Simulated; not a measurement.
# S4Cs2Pd3, PBE: a self-consistent calculation at fixed positions

Program: an electronic-structure code (development build), plane waves with its own PAW datasets. The cell is strained, with displaced atoms. It was generated, and needn't be a real material.

## Input

Lengths are in Å, energies in eV and positions fractional. Keys for the starting density, mixing and convergence are left out.

```yaml
crystal:
  lattice:
    - [3.163912, 0.000412, 5.265015]
    - [3.136718, -7.033726, 0.016271]
    - [3.156973, 0.020825, -5.259423]
  atoms:
    - { symbol: S, position: [0.551852, 0.205186, 0.226805] }
    - { symbol: S, position: [0.221932, 0.196529, 0.544115] }
    - { symbol: S, position: [0.454965, 0.777095, 0.791075] }
    - { symbol: S, position: [0.74308, 0.795009, 0.437147] }
    - { symbol: Cs, position: [0.185994, 0.678883, 0.200865] }
    - { symbol: Cs, position: [0.846427, 0.324342, 0.848892] }
    - { symbol: Pd, position: [0.537244, 0.984937, 0.506306] }
    - { symbol: Pd, position: [0.991737, 0.987853, 0.513554] }
    - { symbol: Pd, position: [0.493834, 0.001462, 0.009224] }
kpoints:
  mp_grid: { grid: [4, 3, 4], shift: [0.0, 0.5, 0.5] }
magnetization:
  spin_polarized: false
scf:
  occupations: { method: fermi_dirac, width: 0.0287 }
  lower_state_search: "off"
hamiltonian:
  pseudopotentials: { kind: paw }
  xc: pbe
basis:
  ecutwfc: 420
```

## Result

- Free energy: -35873.6003 eV per cell, -3985.9556 eV per atom (its zero depends on the PAW datasets)
- Energy extrapolated to zero smearing: -35873.6003 eV per cell
- Valence electrons: 96
- k-points at the start of the run: 24
- Spin: not polarised

Electrons near each atom are the smooth valence density's integral over a sphere (radii in Å: S 1.32, Cs 1.40, Pd 1.40). The spheres may overlap, only waves up to 11 Å⁻¹ are summed, and the values aren't ionic charges.

| Atom | Electrons |
|---|---|
| S 1 | 5.62 |
| S 2 | 5.43 |
| S 3 | 5.37 |
| S 4 | 6.00 |
| Cs 5 | 6.69 |
| Cs 6 | 6.69 |
| Pd 7 | 18.03 |
| Pd 8 | 17.52 |
| Pd 9 | 17.60 |

Long-wave Fourier components of the smooth valence density, as the integral over the cell of the density times exp(-iG·r), in electrons:

| h k l | d, Å | Re | Im |
|---|---|---|---|
| 0 1 0 | 7.044 | 48.6 | 2.93 |
| 1 0 -1 | 5.262 | -11.7 | -6.22 |
| 0 0 1 | 5.068 | -16.7 | -0.40 |
| 1 0 0 | 5.067 | -17.2 | 3.39 |
| 1 1 0 | 5.054 | -16.2 | 1.71 |
| 0 1 1 | 5.041 | -16.2 | -2.83 |
| 1 1 -1 | 4.224 | -20.2 | -6.12 |
| 1 -1 -1 | 4.208 | -20.6 | -7.03 |
| 0 1 -1 | 3.562 | -18.0 | -3.49 |
| 1 -1 0 | 3.557 | -17.1 | 4.85 |
| 1 2 0 | 3.543 | -18.6 | 3.92 |
| 0 2 1 | 3.534 | -18.1 | -1.99 |
| 0 2 0 | 3.522 | 22.4 | 3.34 |
| 1 1 1 | 3.160 | 5.17 | -3.04 |

This state isn't known to be the ground state.
